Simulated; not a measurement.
# F6YCs2Na, PBE: a self-consistent calculation at fixed positions

Program: an electronic-structure code (development build), plane waves with its own PAW datasets. The cell is strained, with displaced atoms. It was generated, and needn't be a real material.

## Input

Lengths are in Å, energies in eV and positions fractional. Keys for the starting density, mixing and convergence are left out.

```yaml
crystal:
  lattice:
    - [0.094015, 4.560126, 4.542047]
    - [4.706793, -0.000128, 4.63619]
    - [4.626323, 4.5738, 0.080341]
  atoms:
    - { symbol: F, position: [0.744847, 0.250574, 0.247028] }
    - { symbol: F, position: [0.248535, 0.763218, 0.255737] }
    - { symbol: F, position: [0.251564, 0.743269, 0.744996] }
    - { symbol: F, position: [0.746244, 0.260862, 0.743528] }
    - { symbol: F, position: [0.245788, 0.255368, 0.754738] }
    - { symbol: F, position: [0.746254, 0.747655, 0.253646] }
    - { symbol: "Y", position: [0.978402, 0.019959, 0.005877] }
    - { symbol: Cs, position: [0.255532, 0.249591, 0.241246] }
    - { symbol: Cs, position: [0.750303, 0.762687, 0.752507] }
    - { symbol: Na, position: [0.520529, 0.483364, 0.517678] }
kpoints:
  mp_grid: { grid: [4, 4, 4], shift: [0.0, 0.0, 0.0] }
magnetization:
  spin_polarized: false
scf:
  occupations: { method: fermi_dirac }
  lower_state_search: "off"
hamiltonian:
  pseudopotentials: { kind: paw }
  xc: pbe
basis:
  ecutwfc: 420
```

## Result

- Free energy: -21542.6852 eV per cell, -2154.2685 eV per atom (its zero depends on the PAW datasets)
- Energy extrapolated to zero smearing: -21542.6852 eV per cell
- Valence electrons: 80
- k-points at the start of the run: 36
- Spin: not polarised

Electrons near each atom are the smooth valence density's integral over a sphere (radii in Å: F 0.96, Y 1.40, Cs 1.40, Na 1.40). The spheres may overlap, only waves up to 11 Å⁻¹ are summed, and the values aren't ionic charges.

| Atom | Electrons |
|---|---|
| F 1 | 6.70 |
| F 2 | 6.67 |
| F 3 | 6.67 |
| F 4 | 6.71 |
| F 5 | 6.69 |
| F 6 | 6.69 |
| Y 7 | 8.78 |
| Cs 8 | 6.70 |
| Cs 9 | 6.70 |
| Na 10 | 8.53 |

Long-wave Fourier components of the smooth valence density, as its integral over the cell times exp(-iG·r), in electrons:

| h k l | d, Å | Re | Im |
|---|---|---|---|
| 0 1 0 | 5.353 | 0.09 | -1.76 |
| 1 1 1 | 5.353 | -1.69 | 0.93 |
| 0 0 1 | 5.229 | 0.00 | 0.59 |
| 1 0 0 | 5.208 | -0.49 | 1.99 |
| 0 1 1 | 4.617 | 17.0 | -3.05 |
| 1 0 1 | 4.567 | 16.9 | -0.89 |
| 1 1 0 | 4.546 | 17.1 | -0.07 |
| 1 2 1 | 3.303 | 7.99 | -3.83 |
| 1 1 2 | 3.252 | 7.80 | -2.91 |
| 1 -1 0 | 3.242 | 7.59 | -0.54 |
| 0 1 -1 | 3.227 | 7.72 | 1.21 |
| 2 1 1 | 3.217 | 7.53 | -0.49 |
| 1 0 -1 | 3.180 | 7.59 | 0.32 |
| 1 2 2 | 2.809 | -2.16 | 0.15 |

This state isn't known to be the ground state.
